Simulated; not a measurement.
# Be4C2, a composed functional: a self-consistent calculation at fixed positions

Program: an electronic-structure code (development build), plane waves with its own PAW datasets. The cell is a crystal's, with a point defect. It was generated, and needn't be a real material.

## Input

Lengths are in Å, energies in eV and positions fractional. Keys for the starting density, mixing and convergence are left out.

```yaml
crystal:
  lattice:
    - [-4.311348, 2.28901, 2.257541]
    - [2.160296, 0.008977, 2.257807]
    - [2.076867, 2.03899, 0.092406]
  atoms:
    - { symbol: Be, position: [0.027662, 0.315354, 0.391868] }
    - { symbol: Be, position: [0.618771, 0.904546, 0.91704] }
    - { symbol: Be, position: [0.411292, 0.137686, 0.099916] }
    - { symbol: C, position: [0.894428, 0.609799, 0.631763] }
    - { symbol: C, position: [0.980556, 0.013782, 0.954869] }
    - { symbol: Be, position: [0.485221, 0.413313, 0.537981] }
kpoints:
  mp_grid: { grid: [4, 7, 7], shift: [0.0, 0.0, 0.5] }
magnetization:
  spin_polarized: false
scf:
  occupations: { method: fermi_dirac, width: 0.0643 }
  lower_state_search: "off"
hamiltonian:
  pseudopotentials: { kind: paw }
  xc:
    exchange: { pbe: { weight: 1.0, kappa: 0.72, mu: 0.1511 } }
    correlation: pbesol
total_charge: -2
basis:
  ecutwfc: 420
```

## Result

- Free energy: -827.5916 eV per cell, -137.9319 eV per atom (its zero depends on the PAW datasets)
- Energy extrapolated to zero smearing: -827.5783 eV per cell
- Valence electrons: 18
- k-points at the start of the run: 99
- Spin: not polarised

Electrons near each atom are the smooth valence density's integral over a sphere (radii in Å: Be 1.31, C 1.06). The spheres may overlap, only waves up to 11 Å⁻¹ are summed, and the values aren't ionic charges.

| Atom | Electrons |
|---|---|
| Be 1 | 4.49 |
| Be 2 | 3.64 |
| Be 3 | 3.49 |
| C 4 | 4.24 |
| C 5 | 4.49 |
| Be 6 | 3.89 |

Long-wave Fourier components of the smooth valence density, as its integral over the cell times exp(-iG·r), in electrons:

| h k l | d, Å | Re | Im |
|---|---|---|---|
| 1 0 0 | 5.142 | 3.46 | 2.25 |
| 0 1 0 | 2.647 | 0.60 | 0.13 |
| 2 0 0 | 2.571 | 3.87 | 2.30 |
| 1 -1 -1 | 2.569 | 0.45 | 1.15 |
| 0 1 1 | 2.506 | 2.62 | -0.94 |
| 1 -1 0 | 2.499 | 1.62 | -1.32 |
| 0 0 1 | 2.459 | 0.49 | 1.84 |
| 1 0 -1 | 2.369 | 1.41 | -1.66 |
| 1 1 0 | 2.231 | -0.37 | 0.22 |
| 2 -1 -1 | 2.134 | 0.01 | 0.20 |
| 1 0 1 | 2.094 | -0.39 | 0.77 |
| 1 1 1 | 2.031 | 1.72 | -0.39 |
| 2 -1 0 | 1.988 | 1.64 | -0.42 |
| 2 0 -1 | 1.937 | 1.73 | -1.07 |

This state isn't known to be the ground state.
